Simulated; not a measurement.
# Hf2Co4, PBE: a self-consistent calculation at fixed positions

Program: an electronic-structure code (development build), plane waves with its own PAW datasets. The cell is strained, with displaced atoms. It was generated, and needn't be a real material.

## Input

Lengths are in Å, energies in eV and positions fractional. Keys for the starting density, mixing and convergence are left out.

```yaml
crystal:
  lattice:
    - [0.065103, 3.436908, 3.329154]
    - [3.571882, 0.006105, 3.388153]
    - [3.566416, 3.490441, 0.011571]
  atoms:
    - { symbol: Hf, position: [0.936756, 0.028995, 0.012615] }
    - { symbol: Hf, position: [0.215936, 0.258367, 0.31734] }
    - { symbol: Co, position: [0.685895, 0.644744, 0.550915] }
    - { symbol: Co, position: [0.087082, 0.635392, 0.657763] }
    - { symbol: Co, position: [0.677999, 0.575533, 0.144269] }
    - { symbol: Co, position: [0.650654, 0.085544, 0.679695] }
kpoints:
  mp_grid: { grid: [5, 5, 5], shift: [0.5, 0.0, 0.0] }
magnetization:
  spin_polarized: false
scf:
  occupations: { method: fermi_dirac }
  lower_state_search: "off"
hamiltonian:
  pseudopotentials: { kind: paw }
  xc: pbe
basis:
  ecutwfc: 420
```

## Result

- Free energy: -51947.5776 eV per cell, -8657.9296 eV per atom (its zero depends on the PAW datasets)
- Energy extrapolated to zero smearing: -51947.4394 eV per cell
- Valence electrons: 120
- k-points at the start of the run: 63
- Spin: not polarised

Electrons near each atom are the smooth valence density's integral over a sphere (radii in Å: Hf 1.40, Co 1.39). The spheres may overlap, only waves up to 11 Å⁻¹ are summed, and the values aren't ionic charges.

| Atom | Electrons |
|---|---|
| Hf 1 | 24.31 |
| Hf 2 | 24.26 |
| Co 3 | 17.34 |
| Co 4 | 17.26 |
| Co 5 | 17.24 |
| Co 6 | 17.21 |

Long-wave Fourier components of the smooth valence density, as its integral over the cell times exp(-iG·r), in electrons:

| h k l | d, Å | Re | Im |
|---|---|---|---|
| 1 1 1 | 4.011 | 1.81 | 6.67 |
| 0 1 0 | 4.005 | 0.38 | -2.89 |
| 0 0 1 | 3.994 | -6.72 | -2.12 |
| 1 0 0 | 3.913 | 15.0 | 18.0 |
| 0 1 1 | 3.536 | 1.17 | 4.82 |
| 1 0 1 | 3.460 | -0.46 | 10.3 |
| 1 1 0 | 3.352 | -10.4 | 2.42 |
| 1 1 2 | 2.494 | 25.8 | -19.6 |
| 1 2 1 | 2.458 | 29.0 | -2.54 |
| 1 -1 0 | 2.452 | 25.6 | 3.66 |
| 0 1 -1 | 2.425 | 29.3 | -11.7 |
| 1 0 -1 | 2.408 | 22.1 | 6.74 |
| 2 1 1 | 2.391 | 26.1 | -0.48 |
| 1 2 2 | 2.137 | 20.1 | -23.0 |

This state isn't known to be the ground state.
